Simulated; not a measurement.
# PrSb, PBE: a self-consistent calculation at fixed positions

Program: an electronic-structure code (development build), plane waves with its own PAW datasets. The cell is a known structure type with other elements put in, then strained and with its atoms displaced. It was generated, and needn't be a real material.

## Input

Lengths are in Å, energies in eV and positions fractional. Keys for the starting density, mixing and convergence are left out.

```yaml
crystal:
  lattice:
    - [0.06454, 2.887297, 3.129774]
    - [3.188538, 0.056276, 3.138038]
    - [3.197195, 2.904217, 0.047619]
  atoms:
    - { symbol: Pr, position: [0.996863, 0.997313, 0.011276] }
    - { symbol: Sb, position: [0.508795, 0.504479, 0.479922] }
kpoints:
  mp_grid: { grid: [5, 5, 5], shift: [0.0, 0.0, 0.5] }
magnetization:
  spin_polarized: false
scf:
  occupations: { method: fermi_dirac }
  lower_state_search: "off"
hamiltonian:
  pseudopotentials: { kind: paw }
  xc: pbe
basis:
  ecutwfc: 420
```

## Result

- Free energy: -13420.3111 eV per cell, -6710.1556 eV per atom (its zero depends on the PAW datasets)
- Energy extrapolated to zero smearing: -13420.0957 eV per cell
- Valence electrons: 28
- k-points at the start of the run: 63
- Spin: not polarised

Electrons near each atom are the smooth valence density's integral over a sphere (radii in Å: Pr 1.40, Sb 1.40). The spheres may overlap, only waves up to 11 Å⁻¹ are summed, and the values aren't ionic charges.

| Atom | Electrons |
|---|---|
| Pr 1 | 10.52 |
| Sb 2 | 13.40 |

Long-wave Fourier components of the smooth valence density, as its integral over the cell times exp(-iG·r), in electrons:

| h k l | d, Å | Re | Im |
|---|---|---|---|
| 1 1 1 | 3.572 | -3.25 | -0.68 |
| 0 0 1 | 3.501 | -3.21 | -1.76 |
| 0 1 0 | 3.482 | -3.27 | 0.40 |
| 1 0 0 | 3.475 | -3.26 | 0.69 |
| 0 1 1 | 3.159 | 15.3 | 0.59 |
| 1 1 0 | 3.110 | 15.0 | -0.56 |
| 1 0 1 | 2.867 | 13.6 | 0.35 |
| 1 2 1 | 2.236 | 9.92 | 0.04 |
| 1 0 -1 | 2.197 | 9.55 | -0.89 |
| 1 1 2 | 2.149 | 9.16 | 0.75 |
| 2 1 1 | 2.121 | 9.06 | -0.11 |
| 1 -1 0 | 2.098 | 8.91 | -0.15 |
| 0 1 -1 | 2.094 | 8.80 | -0.70 |
| 1 2 2 | 1.909 | -3.32 | -0.95 |

This state isn't known to be the ground state.
